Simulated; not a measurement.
# Cu6S8P2, PBE: a self-consistent calculation at fixed positions

Program: an electronic-structure code (development build), plane waves with its own PAW datasets. The cell matches entry 1536131 of the Crystallography Open Database, at 1.012 times its volume per atom.

## Input

Lengths are in Å, energies in eV and positions fractional. Keys for the starting density, mixing and convergence are left out.

```yaml
crystal:
  lattice:
    - [6.486828, 0.0, 0.0]
    - [0.0, 7.460857, 0.0]
    - [0.0, 0.0, 6.205665]
  atoms:
    - { symbol: Cu, position: [0.165, 0.0, 0.5] }
    - { symbol: Cu, position: [0.835, 0.5, 0.0] }
    - { symbol: S, position: [0.33, 0.255, 0.367] }
    - { symbol: S, position: [0.67, 0.245, 0.867] }
    - { symbol: S, position: [0.67, 0.755, 0.867] }
    - { symbol: S, position: [0.33, 0.745, 0.367] }
    - { symbol: P, position: [0.82, 0.0, 0.0] }
    - { symbol: P, position: [0.18, 0.5, 0.5] }
    - { symbol: Cu, position: [0.333, 0.245, 0.99] }
    - { symbol: Cu, position: [0.667, 0.255, 0.49] }
    - { symbol: Cu, position: [0.667, 0.745, 0.49] }
    - { symbol: Cu, position: [0.333, 0.755, 0.99] }
    - { symbol: S, position: [0.83, 0.0, 0.36] }
    - { symbol: S, position: [0.17, 0.5, 0.86] }
    - { symbol: S, position: [0.14, 0.0, 0.875] }
    - { symbol: S, position: [0.86, 0.5, 0.375] }
kpoints:
  mp_grid: { grid: [3, 3, 3], shift: [0.0, 0.0, 0.0] }
magnetization:
  spin_polarized: false
scf:
  occupations: { method: fermi_dirac }
  lower_state_search: "off"
hamiltonian:
  pseudopotentials: { kind: paw }
  xc: pbe
basis:
  ecutwfc: 420
```

## Result

- Free energy: -48482.6749 eV per cell, -3030.1672 eV per atom (its zero depends on the PAW datasets)
- Energy extrapolated to zero smearing: -48482.6519 eV per cell
- Valence electrons: 172
- k-points at the start of the run: 8
- Spin: not polarised

Electrons near each atom are the smooth valence density's integral over a sphere (radii in Å: Cu 1.40, S 1.32, P 1.39). The spheres may overlap, only waves up to 11 Å⁻¹ are summed, and the values aren't ionic charges.

| Atom | Electrons |
|---|---|
| Cu 1 | 18.68 |
| Cu 2 | 18.68 |
| S 3 | 5.42 |
| S 4 | 5.42 |
| S 5 | 5.42 |
| S 6 | 5.42 |
| P 7 | 4.75 |
| P 8 | 4.75 |
| Cu 9 | 18.69 |
| Cu 10 | 18.69 |
| Cu 11 | 18.69 |
| Cu 12 | 18.69 |
| S 13 | 5.43 |
| S 14 | 5.43 |
| S 15 | 5.44 |
| S 16 | 5.44 |

Long-wave Fourier components of the smooth valence density, as its integral over the cell times exp(-iG·r), in electrons:

| h k l | d, Å | Re | Im |
|---|---|---|---|
| 1 0 0 | 6.487 | -12.4 | 0.00 |
| 1 1 0 | 4.895 | 0.00 | -23.9 |
| 1 -1 0 | 4.895 | 0.00 | -23.9 |
| 0 1 1 | 4.771 | -24.4 | 0.00 |
| 0 1 -1 | 4.771 | -24.4 | 0.00 |
| 1 0 1 | 4.484 | 3.02 | -23.1 |
| 1 0 -1 | 4.484 | -3.02 | -23.1 |
| 1 1 1 | 3.843 | -14.2 | 0.28 |
| 1 1 -1 | 3.843 | -14.2 | -0.28 |
| 1 -1 1 | 3.843 | -14.2 | 0.28 |
| 1 -1 -1 | 3.843 | -14.2 | -0.28 |
| 0 2 0 | 3.730 | -26.9 | 0.00 |
| 2 0 0 | 3.243 | -57.6 | 0.00 |
| 1 2 0 | 3.234 | 58.9 | 0.00 |

This state isn't known to be the ground state.
